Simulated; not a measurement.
# KMnF3, revPBE with spin-orbit coupling: a self-consistent calculation at fixed positions

Program: an electronic-structure code (development build), plane waves with its own PAW datasets. The cell is a known structure type with other elements put in, at an estimated volume. It was generated, and needn't be a real material.

## Input

Lengths are in Å, energies in eV and positions fractional. Keys for the starting density, mixing and convergence are left out.

```yaml
crystal:
  lattice:
    - [3.89834, 0.0, 0.0]
    - [0.0, 3.89834, 0.0]
    - [0.0, 0.0, 3.89834]
  atoms:
    - { symbol: K, position: [0.5, 0.5, 0.5] }
    - { symbol: Mn, position: [0.0, 0.0, 0.0], spin: 4.5, spin_axis: [1.0, 0.0, 0.0] }
    - { symbol: F, position: [0.5, 0.0, 0.0] }
    - { symbol: F, position: [0.0, 0.5, 0.0] }
    - { symbol: F, position: [0.0, 0.0, 0.5] }
kpoints:
  mp_grid: { grid: [5, 5, 5], shift: [0.0, 0.0, 0.0] }
magnetization:
  noncollinear: true
  spin_orbit: true
scf:
  occupations: { method: fermi_dirac }
hamiltonian:
  pseudopotentials: { kind: paw_fr }
  xc: revpbe
basis:
  ecutwfc: 420
```

## Result

- Free energy: -7875.7502 eV per cell, -1575.1500 eV per atom (its zero depends on the PAW datasets)
- Energy extrapolated to zero smearing: -7875.7472 eV per cell
- Valence electrons: 45
- k-points at the start of the run: 18
- Spin: spinor wavefunctions
- Total spin moment of the cell: about (5.0, 0.0, 0.0) μB

Electrons near each atom are the smooth valence density's integral over a sphere (radii in Å: K 1.40, Mn 1.40, F 0.96). The spheres may overlap, only waves up to 11 Å⁻¹ are summed, and the values aren't ionic charges. The spin moments are the program's own, under a smooth weight round each atom that overlaps its neighbours', so an atom can show some of a neighbour's spin and they needn't add up to the total.

| Atom | Electrons | Spin moment (x, y, z), μB |
|---|---|---|
| K 1 | 7.89 | 0.00, 0.00, 0.00 |
| Mn 2 | 15.22 | 4.26, 0.00, 0.00 |
| F 3 | 6.82 | 0.54, 0.00, 0.00 |
| F 4 | 6.82 | 0.54, 0.00, 0.00 |
| F 5 | 6.82 | 0.54, 0.00, 0.00 |

Long-wave Fourier components of the smooth valence density, as its integral over the cell times exp(-iG·r), in electrons:

| h k l | d, Å | Re | Im |
|---|---|---|---|
| 0 0 1 | 3.898 | 11.7 | 0.00 |
| 0 1 0 | 3.898 | 11.7 | 0.00 |
| 1 0 0 | 3.898 | 11.7 | 0.00 |
| 0 1 1 | 2.756 | 9.28 | 0.00 |
| 0 1 -1 | 2.756 | 9.28 | 0.00 |
| 1 0 1 | 2.756 | 9.28 | 0.00 |
| 1 0 -1 | 2.756 | 9.28 | 0.00 |
| 1 1 0 | 2.756 | 9.28 | 0.00 |
| 1 -1 0 | 2.756 | 9.28 | 0.00 |
| 1 1 1 | 2.251 | -8.65 | 0.00 |
| 1 1 -1 | 2.251 | -8.65 | 0.00 |
| 1 -1 1 | 2.251 | -8.65 | 0.00 |
| 1 -1 -1 | 2.251 | -8.65 | 0.00 |
| 0 0 2 | 1.949 | 22.0 | 0.00 |

This state isn't known to be the ground state.
